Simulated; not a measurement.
# HoInAg2, r2SCAN: a self-consistent calculation at fixed positions

Program: an electronic-structure code (development build), plane waves with its own PAW datasets. The cell is a slab in vacuum. It was generated, and needn't be a real material.

## Input

Lengths are in Å, energies in eV and positions fractional. Keys for the starting density, mixing and convergence are left out.

```yaml
crystal:
  lattice:
    - [4.801044, 0.0, 0.0]
    - [-2.400624, -4.157673, 0.0]
    - [0.0, 0.0, 19.98510444]
  atoms:
    - { symbol: Ho, position: [0.861338, 0.101329, 0.47815735] }
    - { symbol: In, position: [0.197607, 0.801743, 0.57468323] }
    - { symbol: Ag, position: [0.513259, 0.43618, 0.51710405] }
    - { symbol: Ag, position: [0.207457, 0.78948, 0.42531677] }
kpoints:
  mp_grid: { grid: [4, 4, 1], shift: [0.0, 0.0, 0.0] }
magnetization:
  spin_polarized: false
scf:
  occupations: { method: fermi_dirac }
hamiltonian:
  pseudopotentials: { kind: paw }
  xc: r2scan
efield:
  axis: 3
  dipole_correction: true
basis:
  ecutwfc: 500
```

## Result

- Free energy: -32146.1767 eV per cell, -8036.5442 eV per atom (its zero depends on the PAW datasets)
- Energy extrapolated to zero smearing: -32145.9434 eV per cell
- Valence electrons: 72
- k-points at the start of the run: 10
- Spin: not polarised

Electrons near each atom are the smooth valence density's integral over a sphere (radii in Å: Ho 1.40, In 1.40, Ag 1.40). The spheres may overlap, only waves up to 11 Å⁻¹ are summed, and the values aren't ionic charges.

| Atom | Electrons |
|---|---|
| Ho 1 | 18.95 |
| In 2 | 11.37 |
| Ag 3 | 18.14 |
| Ag 4 | 18.06 |

Long-wave Fourier components of the smooth valence density, as its integral over the cell times exp(-iG·r), in electrons:

| h k l | d, Å | Re | Im |
|---|---|---|---|
| 0 0 1 | 19.985 | -67.4 | -3.52 |
| 0 0 2 | 9.993 | 55.0 | 6.32 |
| 0 0 3 | 6.662 | -38.4 | -7.84 |
| 0 0 4 | 4.996 | 21.7 | 7.87 |
| 1 -1 0 | 4.158 | -6.19 | -4.26 |
| 1 0 0 | 4.158 | 2.25 | -10.0 |
| 0 1 0 | 4.158 | 5.68 | 8.14 |
| 1 -1 1 | 4.071 | 6.12 | 6.76 |
| 1 -1 -1 | 4.071 | 1.92 | -0.96 |
| 1 0 1 | 4.071 | -2.54 | 4.09 |
| 1 0 -1 | 4.071 | -0.42 | 10.9 |
| 0 1 1 | 4.071 | -2.95 | -9.19 |
| 0 1 -1 | 4.071 | -6.82 | -2.13 |
| 0 0 5 | 3.997 | -8.29 | -6.56 |

This state isn't known to be the ground state.
